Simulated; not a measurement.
# AgY, PBE: a self-consistent calculation at fixed positions

Program: an electronic-structure code (development build), plane waves with its own PAW datasets. The cell matches entry 1509565 of the Crystallography Open Database, at 0.991 times its volume per atom.

## Input

Lengths are in Å, energies in eV and positions fractional. Keys for the starting density, mixing and convergence are left out.

```yaml
crystal:
  lattice:
    - [3.60812, 0.0, 0.0]
    - [0.0, 3.60812, 0.0]
    - [0.0, 0.0, 3.60812]
  atoms:
    - { symbol: Ag, position: [0.0, 0.0, 0.0] }
    - { symbol: "Y", position: [0.5, 0.5, 0.5] }
kpoints:
  mp_grid: { grid: [5, 5, 5], shift: [0.5, 0.5, 0.5] }
magnetization:
  spin_polarized: false
scf:
  occupations: { method: gaussian, width: 0.0406 }
  lower_state_search: "off"
hamiltonian:
  pseudopotentials: { kind: paw }
  xc: pbe
basis:
  ecutwfc: 420
```

## Result

- Free energy: -11439.8579 eV per cell, -5719.9289 eV per atom (its zero depends on the PAW datasets)
- Energy extrapolated to zero smearing: -11439.8569 eV per cell
- Valence electrons: 30
- k-points at the start of the run: 10
- Spin: not polarised

Electrons near each atom are the smooth valence density's integral over a sphere (radii in Å: Ag 1.40, Y 1.40). The spheres may overlap, only waves up to 11 Å⁻¹ are summed, and the values aren't ionic charges.

| Atom | Electrons |
|---|---|
| Ag 1 | 18.14 |
| Y 2 | 8.85 |

Long-wave Fourier components of the smooth valence density, as its integral over the cell times exp(-iG·r), in electrons:

| h k l | d, Å | Re | Im |
|---|---|---|---|
| 0 0 1 | 3.608 | 7.92 | 0.00 |
| 0 1 0 | 3.608 | 7.92 | 0.00 |
| 1 0 0 | 3.608 | 7.92 | 0.00 |
| 0 1 1 | 2.551 | 15.2 | 0.00 |
| 0 1 -1 | 2.551 | 15.2 | 0.00 |
| 1 0 1 | 2.551 | 15.2 | 0.00 |
| 1 0 -1 | 2.551 | 15.2 | 0.00 |
| 1 1 0 | 2.551 | 15.2 | 0.00 |
| 1 -1 0 | 2.551 | 15.2 | 0.00 |
| 1 1 1 | 2.083 | 5.57 | 0.00 |
| 1 1 -1 | 2.083 | 5.57 | 0.00 |
| 1 -1 1 | 2.083 | 5.57 | 0.00 |
| 1 -1 -1 | 2.083 | 5.57 | 0.00 |
| 0 0 2 | 1.804 | 9.35 | 0.00 |

This state isn't known to be the ground state.
